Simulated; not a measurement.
# ITmO4Bi2, BLYP: a self-consistent calculation at fixed positions

Program: an electronic-structure code (development build), plane waves with its own PAW datasets. The cell is a slab in vacuum. It was generated, and needn't be a real material.

## Input

Lengths are in Å, energies in eV and positions fractional. Keys for the starting density, mixing and convergence are left out.

```yaml
crystal:
  lattice:
    - [3.808374, 0.0, 0.0]
    - [-0.060549, -9.351713, 0.0]
    - [0.0, 0.0, 19.07965177]
  atoms:
    - { symbol: I, position: [0.020115, 0.496863, 0.55449921] }
    - { symbol: Tm, position: [0.981499, 0.000656, 0.5410963] }
    - { symbol: O, position: [0.500997, 0.858973, 0.54660993] }
    - { symbol: O, position: [0.013923, 0.85821, 0.45078495] }
    - { symbol: O, position: [0.524202, 0.146401, 0.54717545] }
    - { symbol: O, position: [0.017613, 0.143386, 0.45584196] }
    - { symbol: Bi, position: [0.504294, 0.726286, 0.44550079] }
    - { symbol: Bi, position: [0.49311, 0.26609, 0.44752329] }
kpoints:
  mp_grid: { grid: [5, 2, 1], shift: [0.0, 0.0, 0.0] }
magnetization:
  spin_polarized: true
scf:
  occupations: { method: fermi_dirac }
hamiltonian:
  pseudopotentials: { kind: paw }
  xc: blyp
efield:
  axis: 3
  dipole_correction: true
basis:
  ecutwfc: 420
```

## Result

- Free energy: -47594.4556 eV per cell, -5949.3069 eV per atom (its zero depends on the PAW datasets)
- Energy extrapolated to zero smearing: -47594.3760 eV per cell
- Valence electrons: 94
- k-points at the start of the run: 6
- Spin: collinear
- Total spin moment of the cell: about 2.0 μB

Electrons near each atom are the smooth valence density's integral over a sphere (radii in Å: I 1.40, Tm 1.40, O 0.95, Bi 1.40). The spheres may overlap, only waves up to 11 Å⁻¹ are summed, and the values aren't ionic charges. The spin moments are the program's own, from other spheres that don't overlap.

| Atom | Electrons | Spin moment, μB |
|---|---|---|
| I 1 | 15.04 | 0.01 |
| Tm 2 | 20.98 | 1.78 |
| O 3 | 5.58 | 0.08 |
| O 4 | 5.62 | 0.01 |
| O 5 | 5.60 | 0.07 |
| O 6 | 5.69 | 0.01 |
| Bi 7 | 12.64 | 0.00 |
| Bi 8 | 12.71 | 0.00 |

Long-wave Fourier components of the smooth valence density, as its integral over the cell times exp(-iG·r), in electrons:

| h k l | d, Å | Re | Im |
|---|---|---|---|
| 0 0 1 | 19.080 | -88.3 | 1.85 |
| 0 0 2 | 9.540 | 72.7 | -3.87 |
| 0 1 0 | 9.352 | 17.0 | -0.64 |
| 0 1 1 | 8.397 | -16.3 | 1.84 |
| 0 1 -1 | 8.397 | -17.2 | -0.45 |
| 0 1 2 | 6.678 | 15.1 | -3.32 |
| 0 1 -2 | 6.678 | 16.5 | 1.65 |
| 0 0 3 | 6.360 | -50.4 | 6.06 |
| 0 1 3 | 5.259 | -13.2 | 5.08 |
| 0 1 -3 | 5.259 | -14.8 | -3.10 |
| 0 0 4 | 4.770 | 25.9 | -8.19 |
| 0 2 0 | 4.676 | 6.12 | -0.51 |
| 0 2 1 | 4.542 | -6.50 | 16.4 |
| 0 2 -1 | 4.542 | -5.85 | -15.4 |

This state isn't known to be the ground state. An open f shell has many self-consistent states, and a run often ends in a higher one.
